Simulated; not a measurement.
# Cd12P18Br6, a composed functional: a self-consistent calculation at fixed positions

Program: an electronic-structure code (development build), plane waves with its own PAW datasets. The cell is a slab in vacuum. It was generated, and needn't be a real material.

## Input

Lengths are in Å, energies in eV and positions fractional. Keys for the starting density, mixing and convergence are left out.

```yaml
crystal:
  lattice:
    - [7.665135, 0.0, 0.0]
    - [0.522188, -6.035256, 0.0]
    - [0.0, 0.0, 29.071487]
  atoms:
    - { symbol: Cd, position: [0.006188, 0.778087, 0.07852] }
    - { symbol: Cd, position: [0.132618, 0.616999, 0.285498] }
    - { symbol: Cd, position: [0.203455, 0.512902, 0.497603] }
    - { symbol: Cd, position: [0.504742, 0.126264, 0.023378] }
    - { symbol: Cd, position: [0.594524, 0.012337, 0.224853] }
    - { symbol: Cd, position: [0.65136, 0.845362, 0.438493] }
    - { symbol: Cd, position: [0.989492, 0.231333, 0.187689] }
    - { symbol: Cd, position: [0.073212, 0.069199, 0.391967] }
    - { symbol: Cd, position: [0.16129, 0.920699, 0.607557] }
    - { symbol: Cd, position: [0.456877, 0.582068, 0.12314] }
    - { symbol: Cd, position: [0.562215, 0.398645, 0.327322] }
    - { symbol: Cd, position: [0.648745, 0.243448, 0.539708] }
    - { symbol: P, position: [0.733214, 0.033922, 0.088099] }
    - { symbol: P, position: [0.797968, 0.8843, 0.293599] }
    - { symbol: P, position: [0.867897, 0.73389, 0.497233] }
    - { symbol: P, position: [0.21695, 0.083992, 0.069275] }
    - { symbol: P, position: [0.281171, 0.99458, 0.273157] }
    - { symbol: P, position: [0.35491, 0.859731, 0.482021] }
    - { symbol: P, position: [0.041301, 0.405852, 0.06402] }
    - { symbol: P, position: [0.084489, 0.265594, 0.267731] }
    - { symbol: P, position: [0.171209, 0.1473, 0.474934] }
    - { symbol: P, position: [0.53782, 0.941088, 0.146283] }
    - { symbol: P, position: [0.65794, 0.766659, 0.352533] }
    - { symbol: P, position: [0.742035, 0.654564, 0.562612] }
    - { symbol: P, position: [0.27124, 0.215157, 0.144123] }
    - { symbol: P, position: [0.348842, 0.080447, 0.342529] }
    - { symbol: P, position: [0.41595, 0.946309, 0.551015] }
    - { symbol: P, position: [0.751893, 0.317631, 0.123752] }
    - { symbol: P, position: [0.865112, 0.192386, 0.33149] }
    - { symbol: P, position: [0.914086, 0.072387, 0.537146] }
    - { symbol: Br, position: [0.978853, 0.768948, 0.183346] }
    - { symbol: Br, position: [0.072066, 0.595532, 0.384024] }
    - { symbol: Br, position: [0.145499, 0.471282, 0.594032] }
    - { symbol: Br, position: [0.457248, 0.612152, 0.020315] }
    - { symbol: Br, position: [0.526737, 0.485823, 0.231302] }
    - { symbol: Br, position: [0.592716, 0.274753, 0.439024] }
kpoints:
  mp_grid: { grid: [3, 3, 1], shift: [0.5, 0.0, 0.0] }
magnetization:
  spin_polarized: false
scf:
  occupations: { method: fermi_dirac, width: 0.0919 }
  lower_state_search: "off"
hamiltonian:
  pseudopotentials: { kind: paw }
  xc:
    exchange: { pbe: { weight: 1.0, kappa: 1.136, mu: 0.1682 } }
    correlation: lyp
basis:
  ecutwfc: 420
```

## Result

- Free energy: -128564.4151 eV per cell, -3571.2338 eV per atom (its zero depends on the PAW datasets)
- Energy extrapolated to zero smearing: -128564.3436 eV per cell
- Valence electrons: 372
- k-points at the start of the run: 5
- Spin: not polarised

Electrons near each atom are the smooth valence density's integral over a sphere (radii in Å: Cd 1.40, P 1.39, Br 1.40). The spheres may overlap, only waves up to 11 Å⁻¹ are summed, and the values aren't ionic charges.

| Atom | Electrons |
|---|---|
| Cd 1 | 18.89 |
| Cd 2 | 18.83 |
| Cd 3 | 18.82 |
| Cd 4 | 18.62 |
| Cd 5 | 18.79 |
| Cd 6 | 18.86 |
| Cd 7 | 18.83 |
| Cd 8 | 18.82 |
| Cd 9 | 18.58 |
| Cd 10 | 18.74 |
| Cd 11 | 18.78 |
| Cd 12 | 18.91 |
| P 13 | 4.81 |
| P 14 | 4.64 |
| P 15 | 4.61 |
| P 16 | 4.51 |
| P 17 | 4.78 |
| P 18 | 4.86 |
| P 19 | 4.45 |
| P 20 | 4.85 |
| P 21 | 4.64 |
| P 22 | 4.61 |
| P 23 | 4.50 |
| P 24 | 4.26 |
| P 25 | 4.37 |
| P 26 | 4.49 |
| P 27 | 4.51 |
| P 28 | 4.64 |
| P 29 | 4.54 |
| P 30 | 4.50 |
| Br 31 | 6.08 |
| Br 32 | 6.06 |
| Br 33 | 6.03 |
| Br 34 | 6.01 |
| Br 35 | 6.07 |
| Br 36 | 6.10 |

Long-wave Fourier components of the smooth valence density, as its integral over the cell times exp(-iG·r), in electrons:

| h k l | d, Å | Re | Im |
|---|---|---|---|
| 0 0 1 | 29.072 | -63.7 | -163 |
| 0 0 2 | 14.536 | 44.3 | -48.2 |
| 0 0 3 | 9.691 | -23.0 | -7.74 |
| 1 0 0 | 7.637 | -7.06 | -14.4 |
| 1 0 1 | 7.386 | -7.48 | 10.4 |
| 1 0 -1 | 7.386 | -25.6 | 0.71 |
| 0 0 4 | 7.268 | 5.90 | -49.1 |
| 1 0 2 | 6.760 | -29.1 | -10.3 |
| 1 0 -2 | 6.760 | -3.67 | 2.59 |
| 0 1 0 | 6.035 | 24.0 | -6.37 |
| 1 0 3 | 5.998 | 4.16 | -12.9 |
| 1 0 -3 | 5.998 | -10.8 | -19.3 |
| 0 1 1 | 5.909 | -11.8 | 2.15 |
| 0 1 -1 | 5.909 | 3.62 | -0.11 |

This state isn't known to be the ground state.
